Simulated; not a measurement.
# K3Zn2As4, r2SCAN: a self-consistent calculation at fixed positions

Program: an electronic-structure code (development build), plane waves with its own PAW datasets. The cell is a known structure type with other elements put in, then strained and with its atoms displaced. It was generated, and needn't be a real material.

## Input

Lengths are in Å, energies in eV and positions fractional. Keys for the starting density, mixing and convergence are left out.

```yaml
crystal:
  lattice:
    - [0.019784, 4.550301, -0.011438]
    - [8.542669, -2.237942, 0.018279]
    - [2.862047, 0.029392, -6.760817]
  atoms:
    - { symbol: K, position: [0.149545, 0.280712, 0.418443] }
    - { symbol: K, position: [0.860033, 0.717767, 0.571266] }
    - { symbol: K, position: [0.01313, 0.994118, 0.00432] }
    - { symbol: Zn, position: [0.331622, 0.656173, 0.961119] }
    - { symbol: Zn, position: [0.669719, 0.328261, 0.040436] }
    - { symbol: As, position: [0.219334, 0.420077, 0.833833] }
    - { symbol: As, position: [0.815978, 0.588069, 0.149106] }
    - { symbol: As, position: [0.501398, 0.971578, 0.676255] }
    - { symbol: As, position: [0.505536, 0.019033, 0.320324] }
kpoints:
  mp_grid: { grid: [4, 3, 3], shift: [0.5, 0.0, 0.5] }
magnetization:
  spin_polarized: false
scf:
  occupations: { method: fermi_dirac }
  lower_state_search: "off"
hamiltonian:
  pseudopotentials: { kind: paw }
  xc: r2scan
basis:
  ecutwfc: 500
```

## Result

- Free energy: -30740.0711 eV per cell, -3415.5635 eV per atom (its zero depends on the PAW datasets)
- Energy extrapolated to zero smearing: -30739.9653 eV per cell
- Valence electrons: 111
- k-points at the start of the run: 18
- Spin: not polarised

Electrons near each atom are the smooth valence density's integral over a sphere (radii in Å: K 1.40, Zn 1.40, As 1.40). The spheres may overlap, only waves up to 11 Å⁻¹ are summed, and the values aren't ionic charges.

| Atom | Electrons |
|---|---|
| K 1 | 7.83 |
| K 2 | 7.84 |
| K 3 | 7.87 |
| Zn 4 | 11.16 |
| Zn 5 | 11.09 |
| As 6 | 13.94 |
| As 7 | 13.96 |
| As 8 | 13.91 |
| As 9 | 13.94 |

Long-wave Fourier components of the smooth valence density, as its integral over the cell times exp(-iG·r), in electrons:

| h k l | d, Å | Re | Im |
|---|---|---|---|
| 0 1 0 | 7.881 | -3.27 | 1.16 |
| 0 0 1 | 6.765 | 18.4 | -0.07 |
| 0 1 1 | 6.540 | -29.1 | -1.44 |
| 1 0 0 | 4.379 | -12.2 | -1.02 |
| 1 -1 0 | 4.365 | -13.6 | 0.22 |
| 0 1 -1 | 4.363 | -20.2 | 1.49 |
| 0 2 1 | 4.184 | -13.0 | -0.78 |
| 0 2 0 | 3.940 | 19.6 | 0.19 |
| 1 0 1 | 3.881 | 23.0 | -2.06 |
| 1 -1 -1 | 3.852 | 24.1 | -3.38 |
| 0 1 2 | 3.667 | 5.08 | 0.76 |
| 1 -1 1 | 3.507 | -18.0 | 0.12 |
| 1 0 -1 | 3.500 | -13.2 | 1.78 |
| 1 1 1 | 3.457 | 20.9 | 2.34 |

This state isn't known to be the ground state.
